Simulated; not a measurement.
# B3N6NaSr4, a composed functional: a self-consistent calculation at fixed positions

Program: an electronic-structure code (development build), plane waves with its own PAW datasets. The cell is strained, with displaced atoms. It was generated, and needn't be a real material.

## Input

Lengths are in Å, energies in eV and positions fractional. Keys for the starting density, mixing and convergence are left out.

```yaml
crystal:
  lattice:
    - [-3.985504, 3.978225, 3.948935]
    - [3.711977, -3.812586, 3.509769]
    - [3.629828, 3.45691, -3.783296]
  atoms:
    - { symbol: B, position: [0.979196, 0.517883, 0.470475] }
    - { symbol: B, position: [0.511057, 0.018127, 0.508841] }
    - { symbol: B, position: [0.521037, 0.531102, 0.013066] }
    - { symbol: "N", position: [0.988881, 0.32283, 0.344013] }
    - { symbol: "N", position: [0.345619, 0.016129, 0.330381] }
    - { symbol: "N", position: [0.012356, 0.702571, 0.702516] }
    - { symbol: "N", position: [0.664191, 0.985033, 0.669121] }
    - { symbol: "N", position: [0.343207, 0.314747, 0.014601] }
    - { symbol: "N", position: [0.687822, 0.684915, 0.010785] }
    - { symbol: Na, position: [0.014467, 0.014483, 0.995162] }
    - { symbol: Sr, position: [0.487233, 0.497537, 0.487003] }
    - { symbol: Sr, position: [0.504364, 0.003642, 0.004395] }
    - { symbol: Sr, position: [0.028642, 0.025514, 0.527617] }
    - { symbol: Sr, position: [0.00997, 0.519626, 0.014846] }
kpoints:
  mp_grid: { grid: [4, 4, 4], shift: [0.0, 0.5, 0.0] }
magnetization:
  spin_polarized: false
scf:
  occupations: { method: fermi_dirac }
  lower_state_search: "off"
hamiltonian:
  pseudopotentials: { kind: paw }
  xc: { exchange: pbe, correlation: pbe }
basis:
  ecutwfc: 420
```

## Result

- Free energy: -18446.9891 eV per cell, -1317.6421 eV per atom (its zero depends on the PAW datasets)
- Energy extrapolated to zero smearing: -18446.9891 eV per cell
- Valence electrons: 88
- k-points at the start of the run: 32
- Spin: not polarised

Electrons near each atom are the smooth valence density's integral over a sphere (radii in Å: B 1.15, N 1.02, Na 1.40, Sr 1.40). The spheres may overlap, only waves up to 11 Å⁻¹ are summed, and the values aren't ionic charges.

| Atom | Electrons |
|---|---|
| B 1 | 4.44 |
| B 2 | 4.88 |
| B 3 | 4.55 |
| N 4 | 5.17 |
| N 5 | 5.22 |
| N 6 | 5.02 |
| N 7 | 5.15 |
| N 8 | 5.00 |
| N 9 | 5.26 |
| Na 10 | 8.65 |
| Sr 11 | 8.17 |
| Sr 12 | 8.12 |
| Sr 13 | 8.15 |
| Sr 14 | 8.10 |

Long-wave Fourier components of the smooth valence density, as its integral over the cell times exp(-iG·r), in electrons:

| h k l | d, Å | Re | Im |
|---|---|---|---|
| 1 -1 0 | 5.462 | 6.84 | -1.71 |
| 1 0 -1 | 5.406 | 6.20 | -1.44 |
| 1 0 0 | 5.354 | 5.50 | -1.61 |
| 0 1 -1 | 5.148 | 7.65 | -1.27 |
| 0 1 0 | 5.036 | 7.93 | -0.62 |
| 0 0 1 | 4.972 | 6.64 | -0.56 |
| 1 1 -1 | 3.720 | -0.06 | -0.56 |
| 1 -1 1 | 3.702 | 0.74 | -0.38 |
| 1 -1 -1 | 3.651 | 0.67 | -3.01 |
| 2 -1 0 | 3.204 | -6.18 | -2.15 |
| 2 -1 -1 | 3.198 | -6.66 | -0.88 |
| 2 0 -1 | 3.198 | -7.62 | -1.27 |
| 1 -2 1 | 3.039 | -4.11 | 1.81 |
| 1 1 -2 | 3.010 | -5.69 | -2.63 |

This state isn't known to be the ground state.
